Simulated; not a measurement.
# AgZn, PBE0: a self-consistent calculation at fixed positions

Program: an electronic-structure code (development build), plane waves with its own PAW datasets. The cell is a known structure type with other elements put in, at an estimated volume. It was generated, and needn't be a real material.

## Input

Lengths are in Å, energies in eV and positions fractional. Keys for the starting density, mixing and convergence are left out.

```yaml
crystal:
  lattice:
    - [3.158981, 0.0, 0.0]
    - [0.0, 3.158981, 0.0]
    - [0.0, 0.0, 3.158981]
  atoms:
    - { symbol: Ag, position: [0.0, 0.0, 0.0] }
    - { symbol: Zn, position: [0.5, 0.5, 0.5] }
kpoints:
  mp_grid: { grid: [4, 4, 4], shift: [0, 0, 0] }
magnetization:
  spin_polarized: false
scf:
  occupations: { method: fermi_dirac, width: 0.0525 }
hamiltonian:
  pseudopotentials: { kind: paw }
  xc: pbe0
basis:
  ecutwfc: 420
```

## Result

The hybrid ran on the mesh above. Its free energy and density were then corrected to a 6×6×6 mesh, by adding the change that a PBE run showed between the two meshes.

- Free energy: -10912.3031 eV per cell, -5456.1515 eV per atom (its zero depends on the PAW datasets)
- Valence electrons: 31
- k-points at the start of the run: 10
- Spin: not polarised

Electrons near each atom are the smooth valence density's integral over a sphere (radii in Å: Ag 1.40, Zn 1.40). The spheres may overlap, only waves up to 11 Å⁻¹ are summed, and the values aren't ionic charges.

| Atom | Electrons |
|---|---|
| Ag 1 | 18.19 |
| Zn 2 | 11.31 |

Long-wave Fourier components of the smooth valence density, as its integral over the cell times exp(-iG·r), in electrons:

| h k l | d, Å | Re | Im |
|---|---|---|---|
| 0 0 1 | 3.159 | 4.43 | 0.00 |
| 0 1 0 | 3.159 | 4.43 | 0.00 |
| 1 0 0 | 3.159 | 4.43 | 0.00 |
| 0 1 1 | 2.234 | 16.6 | 0.00 |
| 0 1 -1 | 2.234 | 16.6 | 0.00 |
| 1 0 1 | 2.234 | 16.6 | 0.00 |
| 1 0 -1 | 2.234 | 16.6 | 0.00 |
| 1 1 0 | 2.234 | 16.6 | 0.00 |
| 1 -1 0 | 2.234 | 16.6 | 0.00 |
| 1 1 1 | 1.824 | 1.36 | 0.00 |
| 1 1 -1 | 1.824 | 1.36 | 0.00 |
| 1 -1 1 | 1.824 | 1.36 | 0.00 |
| 1 -1 -1 | 1.824 | 1.36 | 0.00 |
| 0 0 2 | 1.579 | 10.8 | 0.00 |

This state isn't known to be the ground state.
